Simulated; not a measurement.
# WSr2N6Co, r2SCAN +U: a self-consistent calculation at fixed positions

Program: an electronic-structure code (development build), plane waves with its own PAW datasets. The cell is a slab in vacuum. It was generated, and needn't be a real material.

## Input

Lengths are in Å, energies in eV and positions fractional. Keys for the starting density, mixing and convergence are left out.

```yaml
crystal:
  lattice:
    - [5.79536, 0.0, 0.0]
    - [2.648962, 4.969771, 0.0]
    - [0.0, 0.0, 15.347327]
  atoms:
    - { symbol: W, position: [0.059247, 0.021409, 0.032027], spin: 1.0 }
    - { symbol: Sr, position: [0.403107, 0.395677, 0.11883], spin: 0.0 }
    - { symbol: Sr, position: [0.102477, 0.05486, 0.262892], spin: 0.0 }
    - { symbol: "N", position: [0.580718, 0.563657, 0.264488], spin: 0.0 }
    - { symbol: "N", position: [0.89842, 0.352014, 0.117109], spin: 0.0 }
    - { symbol: "N", position: [0.883985, 0.881496, 0.113633], spin: 0.0 }
    - { symbol: "N", position: [0.566508, 0.046716, 0.268236], spin: 0.0 }
    - { symbol: "N", position: [0.388846, 0.872067, 0.115886], spin: 0.0 }
    - { symbol: "N", position: [0.060253, 0.544011, 0.26892], spin: 0.0 }
    - { symbol: Co, position: [0.731314, 0.714069, 0.19393], spin: 3.0 }
kpoints:
  mp_grid: { grid: [4, 4, 1], shift: [0.0, 0.0, 0.0] }
magnetization:
  spin_polarized: true
scf:
  occupations: { method: gaussian, width: 0.1911 }
hamiltonian:
  pseudopotentials: { kind: paw }
  xc: r2scan
  hubbard:
    projectors: all-electron-ortho-atomic
    sites: [{ species: Co, l: d, u_eff: 6.58 }]
basis:
  ecutwfc: 500
```

## Result

- Free energy: -24934.3571 eV per cell, -2493.4357 eV per atom (its zero depends on the PAW datasets)
- Energy extrapolated to zero smearing: -24934.3188 eV per cell
- Valence electrons: 81
- k-points at the start of the run: 10
- Spin: collinear
- Total spin moment of the cell: about -3.0 μB

Electrons near each atom are the smooth valence density's integral over a sphere (radii in Å: W 1.40, Sr 1.40, N 1.02, Co 1.39). The spheres may overlap, only waves up to 11 Å⁻¹ are summed, and the values aren't ionic charges. The spin moments are the program's own, from other spheres that don't overlap.

| Atom | Electrons | Spin moment, μB |
|---|---|---|
| W 1 | 12.28 | 0.54 |
| Sr 2 | 7.99 | -0.01 |
| Sr 3 | 8.00 | -0.01 |
| N 4 | 4.49 | -1.29 |
| N 5 | 4.63 | -0.59 |
| N 6 | 4.71 | -0.44 |
| N 7 | 4.41 | -1.44 |
| N 8 | 4.66 | -0.40 |
| N 9 | 4.42 | -1.40 |
| Co 10 | 17.17 | 2.08 |

Eigenvalues of the Hubbard occupation matrices (spin up; spin down):

- Co 10 3d: 0.88 0.93 0.97 0.98 0.99; 0.06 0.15 0.23 0.99 0.99

Long-wave Fourier components of the smooth valence density, as its integral over the cell times exp(-iG·r), in electrons:

| h k l | d, Å | Re | Im |
|---|---|---|---|
| 0 0 1 | 15.347 | 34.8 | -59.2 |
| 0 0 2 | 7.674 | -20.9 | -33.6 |
| 0 0 3 | 5.116 | -10.3 | 4.07 |
| 1 0 0 | 5.114 | 7.72 | 7.68 |
| 0 1 0 | 4.970 | 7.75 | 10.8 |
| 1 1 0 | 4.896 | -2.81 | -11.6 |
| 1 0 1 | 4.852 | 17.4 | 0.19 |
| 1 0 -1 | 4.852 | -2.78 | 1.16 |
| 0 1 1 | 4.728 | 18.9 | 2.64 |
| 0 1 -1 | 4.728 | -3.60 | 2.71 |
| 1 1 1 | 4.665 | -1.93 | 4.85 |
| 1 1 -1 | 4.665 | 13.7 | -14.9 |
| 1 0 2 | 4.256 | 14.9 | -12.5 |
| 1 0 -2 | 4.256 | 1.20 | -11.7 |

This state isn't known to be the ground state.
